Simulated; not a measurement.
# Co2FeBC5N6, BLYP: a self-consistent calculation at fixed positions

Program: an electronic-structure code (development build), plane waves with its own PAW datasets. The cell is a crystal's, with a point defect. It was generated, and needn't be a real material.

## Input

Lengths are in Å, energies in eV and positions fractional. Keys for the starting density, mixing and convergence are left out.

```yaml
crystal:
  lattice:
    - [-0.009361, 4.980601, 4.98362]
    - [4.978652, -0.006856, 4.981116]
    - [4.974982, 4.974427, -0.003187]
  atoms:
    - { symbol: Co, position: [0.498464, 0.512544, 0.483167] }
    - { symbol: Co, position: [0.26208, 0.247666, 0.24788] }
    - { symbol: Fe, position: [0.004598, 0.028914, 0.991314] }
    - { symbol: B, position: [0.789016, 0.168723, 0.197558] }
    - { symbol: C, position: [0.813847, 0.19475, 0.797838] }
    - { symbol: C, position: [0.196755, 0.832, 0.806008] }
    - { symbol: C, position: [0.208621, 0.817219, 0.168487] }
    - { symbol: C, position: [0.820914, 0.804, 0.187809] }
    - { symbol: C, position: [0.182034, 0.184831, 0.809645] }
    - { symbol: "N", position: [0.667954, 0.346074, 0.321475] }
    - { symbol: "N", position: [0.704778, 0.292846, 0.674346] }
    - { symbol: "N", position: [0.322273, 0.662762, 0.716914] }
    - { symbol: "N", position: [0.331693, 0.67949, 0.295543] }
    - { symbol: "N", position: [0.694505, 0.681875, 0.300151] }
    - { symbol: "N", position: [0.335899, 0.293163, 0.683728] }
kpoints:
  mp_grid: { grid: [3, 3, 3], shift: [0.5, 0.5, 0.0] }
magnetization:
  spin_polarized: false
scf:
  occupations: { method: gaussian, width: 0.2156 }
  lower_state_search: "off"
hamiltonian:
  pseudopotentials: { kind: paw }
  xc: blyp
basis:
  ecutwfc: 420
```

## Result

- Free energy: -18470.6872 eV per cell, -1231.3791 eV per atom (its zero depends on the PAW datasets)
- Energy extrapolated to zero smearing: -18470.4233 eV per cell
- Valence electrons: 103
- k-points at the start of the run: 14
- Spin: not polarised

Electrons near each atom are the smooth valence density's integral over a sphere (radii in Å: Co 1.39, Fe 1.40, B 1.15, C 1.06, N 1.02). The spheres may overlap, only waves up to 11 Å⁻¹ are summed, and the values aren't ionic charges.

| Atom | Electrons |
|---|---|
| Co 1 | 18.76 |
| Co 2 | 15.62 |
| Fe 3 | 17.78 |
| B 4 | 3.11 |
| C 5 | 4.61 |
| C 6 | 4.07 |
| C 7 | 4.29 |
| C 8 | 4.26 |
| C 9 | 4.34 |
| N 10 | 4.97 |
| N 11 | 5.34 |
| N 12 | 5.03 |
| N 13 | 5.27 |
| N 14 | 5.24 |
| N 15 | 5.05 |

Long-wave Fourier components of the smooth valence density, as its integral over the cell times exp(-iG·r), in electrons:

| h k l | d, Å | Re | Im |
|---|---|---|---|
| 1 0 0 | 5.760 | -6.80 | -16.1 |
| 0 1 0 | 5.756 | -4.15 | -16.2 |
| 0 0 1 | 5.750 | -2.87 | -14.8 |
| 1 1 1 | 5.745 | -3.21 | 13.4 |
| 1 1 0 | 4.984 | 32.1 | -3.96 |
| 0 1 1 | 4.981 | 34.9 | 3.17 |
| 1 0 1 | 4.981 | 32.0 | 1.94 |
| 1 -1 0 | 3.527 | 35.7 | 0.53 |
| 1 0 -1 | 3.525 | 34.5 | -6.64 |
| 0 1 -1 | 3.523 | 31.4 | -4.56 |
| 2 1 1 | 3.523 | 33.0 | -3.24 |
| 1 2 1 | 3.521 | 36.0 | -3.68 |
| 1 1 2 | 3.518 | 34.8 | 1.74 |
| 1 -1 -1 | 3.007 | 1.79 | 16.5 |

This state isn't known to be the ground state.
